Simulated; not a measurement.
# Nb6Tl2, r2SCAN with spin-orbit coupling: a self-consistent calculation at fixed positions

Program: an electronic-structure code (development build), plane waves with its own PAW datasets. The cell matches entry 1521727 of the Crystallography Open Database, at 1.021 times its volume per atom.

## Input

Lengths are in Å, energies in eV and positions fractional. Keys for the starting density, mixing and convergence are left out.

```yaml
crystal:
  lattice:
    - [5.333877, 0.0, 0.0]
    - [0.0, 5.333877, 0.0]
    - [0.0, 0.0, 5.333877]
  atoms:
    - { symbol: Nb, position: [0.25, 0.0, 0.5], spin: 1, spin_axis: [0.0, 0.0, 1.0] }
    - { symbol: Nb, position: [0.5, 0.75, 0.0], spin: -1, spin_axis: [0.0, 0.0, 1.0] }
    - { symbol: Nb, position: [0.75, 0.0, 0.5], spin: 1, spin_axis: [0.0, 0.0, 1.0] }
    - { symbol: Nb, position: [0.5, 0.25, 0.0], spin: -1, spin_axis: [0.0, 0.0, 1.0] }
    - { symbol: Nb, position: [0.0, 0.5, 0.75], spin: 1, spin_axis: [0.0, 0.0, 1.0] }
    - { symbol: Nb, position: [0.0, 0.5, 0.25], spin: -1, spin_axis: [0.0, 0.0, 1.0] }
    - { symbol: Tl, position: [0.0, 0.0, 0.0] }
    - { symbol: Tl, position: [0.5, 0.5, 0.5] }
kpoints:
  mp_grid: { grid: [4, 4, 4], shift: [0.0, 0.0, 0.0] }
magnetization:
  noncollinear: true
  spin_orbit: true
scf:
  occupations: { method: fermi_dirac }
hamiltonian:
  pseudopotentials: { kind: paw_fr }
  xc: r2scan
basis:
  ecutwfc: 500
```

## Result

- Free energy: -50200.2531 eV per cell, -6275.0316 eV per atom (its zero depends on the PAW datasets)
- Energy extrapolated to zero smearing: -50200.0842 eV per cell
- Valence electrons: 104
- k-points at the start of the run: 19
- Spin: spinor wavefunctions, with every site's spin moment under 0.01 μB

Electrons near each atom are the smooth valence density's integral over a sphere (radii in Å: Nb 1.40, Tl 1.40). The spheres may overlap, only waves up to 11 Å⁻¹ are summed, and the values aren't ionic charges.

| Atom | Electrons |
|---|---|
| Nb 1 | 11.35 |
| Nb 2 | 11.35 |
| Nb 3 | 11.35 |
| Nb 4 | 11.35 |
| Nb 5 | 11.35 |
| Nb 6 | 11.35 |
| Tl 7 | 11.71 |
| Tl 8 | 11.71 |

Long-wave Fourier components of the smooth valence density, as its integral over the cell times exp(-iG·r), in electrons:

| h k l | d, Å | Re | Im |
|---|---|---|---|
| 0 1 1 | 3.772 | 0.21 | 0.00 |
| 0 1 -1 | 3.772 | 0.21 | 0.00 |
| 1 0 1 | 3.772 | 0.21 | 0.00 |
| 1 0 -1 | 3.772 | 0.21 | 0.00 |
| 1 1 0 | 3.772 | 0.21 | 0.00 |
| 1 -1 0 | 3.772 | 0.21 | 0.00 |
| 0 0 2 | 2.667 | 23.8 | 0.00 |
| 0 2 0 | 2.667 | 23.8 | 0.00 |
| 2 0 0 | 2.667 | 23.8 | 0.00 |
| 0 1 2 | 2.385 | 19.8 | 0.00 |
| 0 1 -2 | 2.385 | 19.8 | 0.00 |
| 0 2 1 | 2.385 | -19.8 | 0.00 |
| 0 2 -1 | 2.385 | -19.8 | 0.00 |
| 1 0 2 | 2.385 | -19.8 | 0.00 |

This state isn't known to be the ground state.
